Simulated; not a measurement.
# C3H7, a composed functional: a self-consistent calculation at fixed positions

Program: an electronic-structure code (development build), plane waves with its own PAW datasets. The system is an isolated atom, molecule or cluster in a periodic box.

## Input

Lengths are in Å, energies in eV and positions fractional. Keys for the starting density, mixing and convergence are left out.

```yaml
crystal:
  lattice:
    - [12.08106, 0.0, 0.0]
    - [0.0, 11.845721, 0.0]
    - [0.0, 0.0, 12.349495]
  atoms:
    - { symbol: C, position: [0.443454504, 0.477745876, 0.536161714] }
    - { symbol: C, position: [0.55222795, 0.480006763, 0.610094355], spin: 1.0 }
    - { symbol: C, position: [0.476440857, 0.511052692, 0.426064952] }
    - { symbol: H, position: [0.384788431, 0.541168942, 0.567187188] }
    - { symbol: H, position: [0.409424565, 0.399157343, 0.541955086] }
    - { symbol: H, position: [0.615211569, 0.425000812, 0.572430259] }
    - { symbol: H, position: [0.578257949, 0.55937652, 0.628318803] }
    - { symbol: H, position: [0.409341956, 0.497292141, 0.371681197] }
    - { symbol: H, position: [0.49868369, 0.600842657, 0.422509591] }
    - { symbol: H, position: [0.543777385, 0.458253182, 0.39890664] }
kpoints:
  mp_grid: { grid: [1, 1, 1], shift: [0, 0, 0] }
magnetization:
  spin_polarized: true
scf:
  occupations: { method: gaussian, width: 0.1526 }
hamiltonian:
  pseudopotentials: { kind: paw }
  xc:
    exchange: pbe
    correlation: pbe
    exx: { coeff: 0.483, omega: 0.122 }
basis:
  ecutwfc: 420
```

## Result

- Free energy: -864.3368 eV per cell, -86.4337 eV per atom (its zero depends on the PAW datasets)
- Valence electrons: 19
- k-points at the start of the run: 1
- Spin: collinear
- Total spin moment of the cell: about 1.0 μB

Electrons near each atom are the smooth valence density's integral over a sphere (radii in Å: C 1.06, H 0.66). The spheres may overlap, only waves up to 11 Å⁻¹ are summed, and the values aren't ionic charges. The spin moments are the program's own, from other spheres that don't overlap.

| Atom | Electrons | Spin moment, μB |
|---|---|---|
| C 1 | 4.72 | 0.00 |
| C 2 | 4.22 | 0.15 |
| C 3 | 4.76 | 0.01 |
| H 4 | 0.88 | 0.00 |
| H 5 | 0.98 | 0.00 |
| H 6 | 0.86 | 0.00 |
| H 7 | 0.98 | 0.00 |
| H 8 | 0.92 | 0.01 |
| H 9 | 0.88 | 0.00 |
| H 10 | 0.90 | 0.00 |

Long-wave Fourier components of the smooth valence density, as its integral over the cell times exp(-iG·r), in electrons:

| h k l | d, Å | Re | Im |
|---|---|---|---|
| 0 0 1 | 12.350 | -15.9 | 1.70 |
| 1 0 0 | 12.081 | -17.0 | -0.99 |
| 0 1 0 | 11.846 | -17.7 | -0.88 |
| 1 0 1 | 8.636 | 13.0 | -0.10 |
| 1 0 -1 | 8.636 | 15.4 | 2.47 |
| 0 1 1 | 8.549 | 15.5 | -0.75 |
| 0 1 -1 | 8.549 | 14.1 | 2.38 |
| 1 1 0 | 8.458 | 15.9 | 1.64 |
| 1 -1 0 | 8.458 | 15.8 | 0.25 |
| 1 1 1 | 6.978 | -12.8 | -0.57 |
| 1 1 -1 | 6.978 | -13.8 | -2.96 |
| 1 -1 1 | 6.978 | -11.5 | 0.71 |
| 1 -1 -1 | 6.978 | -15.0 | -1.65 |
| 0 0 2 | 6.175 | 8.48 | -2.41 |

This state isn't known to be the ground state.
